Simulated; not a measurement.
# Br8PdGa2, a composed functional: a self-consistent calculation at fixed positions

Program: an electronic-structure code (development build), plane waves with its own PAW datasets. The cell is strained, with displaced atoms. It was generated, and needn't be a real material.

## Input

Lengths are in Å, energies in eV and positions fractional. Keys for the starting density, mixing and convergence are left out.

```yaml
crystal:
  lattice:
    - [6.237911, 3.947196, -0.304749]
    - [6.374852, -4.162036, -0.157811]
    - [0.822385, 0.121339, -7.477876]
  atoms:
    - { symbol: Br, position: [0.34013, 0.907865, 0.839134] }
    - { symbol: Br, position: [0.096402, 0.673439, 0.163942] }
    - { symbol: Br, position: [0.643978, 0.091084, 0.184613] }
    - { symbol: Br, position: [0.894327, 0.324587, 0.861141] }
    - { symbol: Br, position: [0.380381, 0.382613, 0.703324] }
    - { symbol: Br, position: [0.60111, 0.612427, 0.290547] }
    - { symbol: Pd, position: [0.982299, 0.990322, 0.997633] }
    - { symbol: Br, position: [0.188641, 0.1343, 0.376408] }
    - { symbol: Br, position: [0.838691, 0.80617, 0.629069] }
    - { symbol: Ga, position: [0.220978, 0.194128, 0.639979] }
    - { symbol: Ga, position: [0.799889, 0.771838, 0.314382] }
kpoints:
  mp_grid: { grid: [3, 3, 3], shift: [0.5, 0.0, 0.5] }
magnetization:
  spin_polarized: false
scf:
  occupations: { method: fermi_dirac }
  lower_state_search: "off"
hamiltonian:
  pseudopotentials: { kind: paw }
  xc: { exchange: { rpbe: 0.75, b88: 0.25 }, correlation: lda }
basis:
  ecutwfc: 420
```

## Result

- Free energy: -37335.4437 eV per cell, -3394.1312 eV per atom (its zero depends on the PAW datasets)
- Energy extrapolated to zero smearing: -37335.4415 eV per cell
- Valence electrons: 100
- k-points at the start of the run: 14
- Spin: not polarised

Electrons near each atom are the smooth valence density's integral over a sphere (radii in Å: Br 1.40, Pd 1.40, Ga 1.40). The spheres may overlap, only waves up to 11 Å⁻¹ are summed, and the values aren't ionic charges.

| Atom | Electrons |
|---|---|
| Br 1 | 6.08 |
| Br 2 | 6.26 |
| Br 3 | 6.11 |
| Br 4 | 6.08 |
| Br 5 | 6.10 |
| Br 6 | 6.13 |
| Pd 7 | 17.20 |
| Br 8 | 6.23 |
| Br 9 | 6.07 |
| Ga 10 | 12.25 |
| Ga 11 | 12.33 |

Long-wave Fourier components of the smooth valence density, as its integral over the cell times exp(-iG·r), in electrons:

| h k l | d, Å | Re | Im |
|---|---|---|---|
| 0 0 1 | 7.439 | 4.97 | -2.29 |
| 0 1 0 | 6.917 | 23.6 | 2.61 |
| 1 0 0 | 6.679 | 20.8 | 0.50 |
| 1 1 0 | 6.240 | -7.45 | 1.46 |
| 1 0 1 | 5.264 | 34.0 | 4.71 |
| 0 1 1 | 5.195 | 32.9 | 3.19 |
| 1 1 1 | 5.168 | 38.8 | 4.49 |
| 0 1 -1 | 4.946 | -8.87 | 1.73 |
| 1 0 -1 | 4.720 | -6.74 | 5.07 |
| 1 1 -1 | 4.469 | 18.2 | 1.81 |
| 1 -1 0 | 4.051 | 35.4 | -5.30 |
| 1 2 0 | 3.760 | -6.87 | -0.79 |
| 0 0 2 | 3.719 | -9.00 | -1.41 |
| 2 1 0 | 3.644 | -4.76 | 4.26 |

This state isn't known to be the ground state.
